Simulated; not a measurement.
# ZrB12, r2SCAN: a self-consistent calculation at fixed positions

Program: an electronic-structure code (development build), plane waves with its own PAW datasets. The cell is a slab in vacuum. It was generated, and needn't be a real material.

## Input

Lengths are in Å, energies in eV and positions fractional. Keys for the starting density, mixing and convergence are left out.

```yaml
crystal:
  lattice:
    - [5.094699, 0.0, 0.0]
    - [0.110574, 5.092663, 0.0]
    - [0.0, 0.0, 19.60577529]
  atoms:
    - { symbol: Zr, position: [0.41969, 0.59957, 0.55759083] }
    - { symbol: B, position: [0.590728, 0.773501, 0.44057863] }
    - { symbol: B, position: [0.230371, 0.726225, 0.43354572] }
    - { symbol: B, position: [0.242067, 0.425544, 0.4338194] }
    - { symbol: B, position: [0.574327, 0.454725, 0.44114039] }
    - { symbol: B, position: [0.734113, 0.917139, 0.50377633] }
    - { symbol: B, position: [0.737128, 0.239674, 0.50617045] }
    - { symbol: B, position: [0.072584, 0.25087, 0.50373612] }
    - { symbol: B, position: [0.076293, 0.915977, 0.49438172] }
    - { symbol: B, position: [0.902787, 0.761655, 0.55926653] }
    - { symbol: B, position: [0.233031, 0.115204, 0.55937876] }
    - { symbol: B, position: [0.546161, 0.087634, 0.56568125] }
    - { symbol: B, position: [0.94326, 0.439894, 0.56645428] }
kpoints:
  mp_grid: { grid: [4, 4, 1], shift: [0.5, 0.5, 0.0] }
magnetization:
  spin_polarized: false
scf:
  occupations: { method: fermi_dirac }
  lower_state_search: "off"
hamiltonian:
  pseudopotentials: { kind: paw }
  xc: r2scan
efield:
  axis: 3
  dipole_correction: true
basis:
  ecutwfc: 500
```

## Result

- Free energy: -6063.8643 eV per cell, -466.4511 eV per atom (its zero depends on the PAW datasets)
- Energy extrapolated to zero smearing: -6063.7905 eV per cell
- Valence electrons: 48
- k-points at the start of the run: 8
- Spin: not polarised

Electrons near each atom are the smooth valence density's integral over a sphere (radii in Å: Zr 1.40, B 1.15). The spheres may overlap, only waves up to 11 Å⁻¹ are summed, and the values aren't ionic charges.

| Atom | Electrons |
|---|---|
| Zr 1 | 10.01 |
| B 2 | 3.10 |
| B 3 | 3.15 |
| B 4 | 3.13 |
| B 5 | 3.09 |
| B 6 | 3.92 |
| B 7 | 3.44 |
| B 8 | 3.78 |
| B 9 | 3.42 |
| B 10 | 3.26 |
| B 11 | 3.35 |
| B 12 | 3.17 |
| B 13 | 3.05 |

Long-wave Fourier components of the smooth valence density, as its integral over the cell times exp(-iG·r), in electrons:

| h k l | d, Å | Re | Im |
|---|---|---|---|
| 0 0 1 | 19.606 | -44.5 | 4.24 |
| 0 0 2 | 9.803 | 35.1 | -7.49 |
| 0 0 3 | 6.535 | -22.6 | 9.16 |
| 1 0 0 | 5.093 | -5.68 | -3.60 |
| 0 1 0 | 5.093 | -5.75 | 4.53 |
| 1 0 1 | 4.930 | 5.13 | 2.44 |
| 1 0 -1 | 4.930 | 4.95 | 3.79 |
| 0 1 1 | 4.929 | 4.99 | -4.27 |
| 0 1 -1 | 4.929 | 5.01 | -3.83 |
| 0 0 4 | 4.901 | 10.2 | -9.19 |
| 1 0 2 | 4.520 | -3.52 | -0.51 |
| 1 0 -2 | 4.520 | -3.00 | -3.10 |
| 0 1 2 | 4.519 | -2.87 | 3.24 |
| 0 1 -2 | 4.519 | -3.09 | 2.22 |

This state isn't known to be the ground state.
